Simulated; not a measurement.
# Pb4I4F4Br, a composed functional: a self-consistent calculation at fixed positions

Program: an electronic-structure code (development build), plane waves with its own PAW datasets. The cell is a crystal's, with a point defect. It was generated, and needn't be a real material.

## Input

Lengths are in Å, energies in eV and positions fractional. Keys for the starting density, mixing and convergence are left out.

```yaml
crystal:
  lattice:
    - [8.564755, 0.027491, 0.097346]
    - [0.013746, 4.312923, -0.037893]
    - [0.101081, -0.078695, 8.85028]
  atoms:
    - { symbol: Pb, position: [0.138, 0.243764, 0.148979] }
    - { symbol: Pb, position: [0.614686, 0.270713, 0.181651] }
    - { symbol: Pb, position: [0.376821, 0.742761, 0.850079] }
    - { symbol: Pb, position: [0.882724, 0.766135, 0.827226] }
    - { symbol: I, position: [0.111052, 0.260141, 0.654053] }
    - { symbol: I, position: [0.625763, 0.277873, 0.652854] }
    - { symbol: I, position: [0.367396, 0.737901, 0.339425] }
    - { symbol: I, position: [0.870757, 0.78502, 0.329423] }
    - { symbol: F, position: [0.372641, 0.278193, 0.992386] }
    - { symbol: F, position: [0.865019, 0.226475, 0.989364] }
    - { symbol: F, position: [0.125564, 0.708621, 0.002502] }
    - { symbol: F, position: [0.62422, 0.752839, 0.010134] }
    - { symbol: Br, position: [0.483438, 0.252637, 0.420008] }
kpoints:
  mp_grid: { grid: [2, 4, 2], shift: [0.5, 0.0, 0.5] }
magnetization:
  spin_polarized: false
scf:
  occupations: { method: cold, width: 0.0944 }
  lower_state_search: "off"
hamiltonian:
  pseudopotentials: { kind: paw }
  xc: { exchange: { rpbe: 0.79, slater: 0.21 }, correlation: vwn5 }
basis:
  ecutwfc: 420
```

## Result

- Free energy: -83928.7364 eV per cell, -6456.0566 eV per atom (its zero depends on the PAW datasets)
- Energy extrapolated to zero smearing: -83928.7342 eV per cell
- Valence electrons: 159
- k-points at the start of the run: 8
- Spin: not polarised

Electrons near each atom are the smooth valence density's integral over a sphere (radii in Å: Pb 1.40, I 1.40, F 0.96, Br 1.40). The spheres may overlap, only waves up to 11 Å⁻¹ are summed, and the values aren't ionic charges.

| Atom | Electrons |
|---|---|
| Pb 1 | 11.80 |
| Pb 2 | 12.01 |
| Pb 3 | 11.76 |
| Pb 4 | 11.77 |
| I 5 | 15.15 |
| I 6 | 15.27 |
| I 7 | 15.36 |
| I 8 | 15.15 |
| F 9 | 6.71 |
| F 10 | 6.68 |
| F 11 | 6.70 |
| F 12 | 6.68 |
| Br 13 | 6.81 |

Long-wave Fourier components of the smooth valence density, as its integral over the cell times exp(-iG·r), in electrons:

| h k l | d, Å | Re | Im |
|---|---|---|---|
| 0 0 1 | 8.848 | 13.9 | -4.40 |
| 1 0 0 | 8.563 | -6.12 | -1.12 |
| 1 0 1 | 6.225 | 3.25 | 3.72 |
| 1 0 -1 | 6.084 | 5.64 | -8.37 |
| 0 0 2 | 4.424 | -12.8 | 3.18 |
| 0 1 0 | 4.312 | -3.33 | -4.75 |
| 2 0 0 | 4.282 | 4.44 | 1.02 |
| 1 0 2 | 3.967 | -1.94 | -9.59 |
| 0 1 -1 | 3.904 | -9.52 | 8.17 |
| 1 0 -2 | 3.894 | -3.80 | 0.55 |
| 2 0 1 | 3.889 | 4.57 | 3.50 |
| 1 1 0 | 3.862 | 5.70 | 8.39 |
| 0 1 1 | 3.849 | 7.90 | 2.83 |
| 1 -1 0 | 3.841 | 5.66 | -0.20 |

This state isn't known to be the ground state.
